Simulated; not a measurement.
# O6WSr2Ru, r2SCAN: a self-consistent calculation at fixed positions

Program: an electronic-structure code (development build), plane waves with its own PAW datasets. The cell is a known structure type with other elements put in, at an estimated volume. It was generated, and needn't be a real material.

## Input

Lengths are in Å, energies in eV and positions fractional. Keys for the starting density, mixing and convergence are left out.

```yaml
crystal:
  lattice:
    - [0.0, 4.006935, 4.006935]
    - [4.006935, 0.0, 4.006935]
    - [4.006935, 4.006935, 0.0]
  atoms:
    - { symbol: O, position: [0.75, 0.25, 0.25] }
    - { symbol: O, position: [0.25, 0.75, 0.25] }
    - { symbol: O, position: [0.25, 0.75, 0.75] }
    - { symbol: O, position: [0.75, 0.25, 0.75] }
    - { symbol: O, position: [0.25, 0.25, 0.75] }
    - { symbol: O, position: [0.75, 0.75, 0.25] }
    - { symbol: W, position: [0.0, 0.0, 0.0] }
    - { symbol: Sr, position: [0.25, 0.25, 0.25] }
    - { symbol: Sr, position: [0.75, 0.75, 0.75] }
    - { symbol: Ru, position: [0.5, 0.5, 0.5] }
kpoints:
  mp_grid: { grid: [4, 4, 4], shift: [0.0, 0.0, 0.0] }
magnetization:
  spin_polarized: false
scf:
  occupations: { method: fermi_dirac }
  lower_state_search: "off"
hamiltonian:
  pseudopotentials: { kind: paw }
  xc: r2scan
basis:
  ecutwfc: 500
```

## Result

- Free energy: -26818.4164 eV per cell, -2681.8416 eV per atom (its zero depends on the PAW datasets)
- Energy extrapolated to zero smearing: -26818.3995 eV per cell
- Valence electrons: 86
- k-points at the start of the run: 8
- Spin: not polarised

Electrons near each atom are the smooth valence density's integral over a sphere (radii in Å: O 0.95, W 1.40, Sr 1.40, Ru 1.40). The spheres may overlap, only waves up to 11 Å⁻¹ are summed, and the values aren't ionic charges.

| Atom | Electrons |
|---|---|
| O 1 | 5.76 |
| O 2 | 5.76 |
| O 3 | 5.76 |
| O 4 | 5.76 |
| O 5 | 5.76 |
| O 6 | 5.76 |
| W 7 | 12.88 |
| Sr 8 | 7.99 |
| Sr 9 | 7.99 |
| Ru 10 | 15.75 |

Long-wave Fourier components of the smooth valence density, as its integral over the cell times exp(-iG·r), in electrons:

| h k l | d, Å | Re | Im |
|---|---|---|---|
| 0 0 1 | 4.627 | -2.46 | 0.00 |
| 0 1 0 | 4.627 | -2.46 | 0.00 |
| 1 0 0 | 4.627 | -2.46 | 0.00 |
| 1 1 1 | 4.627 | -2.46 | 0.00 |
| 0 1 1 | 4.007 | 19.1 | 0.00 |
| 1 0 1 | 4.007 | 19.1 | 0.00 |
| 1 1 0 | 4.007 | 19.1 | 0.00 |
| 0 1 -1 | 2.833 | 15.6 | 0.00 |
| 1 0 -1 | 2.833 | 15.6 | 0.00 |
| 1 1 2 | 2.833 | 15.6 | 0.00 |
| 1 2 1 | 2.833 | 15.6 | 0.00 |
| 1 -1 0 | 2.833 | 15.6 | 0.00 |
| 2 1 1 | 2.833 | 15.6 | 0.00 |
| 0 1 2 | 2.416 | -2.25 | 0.00 |

This state isn't known to be the ground state.
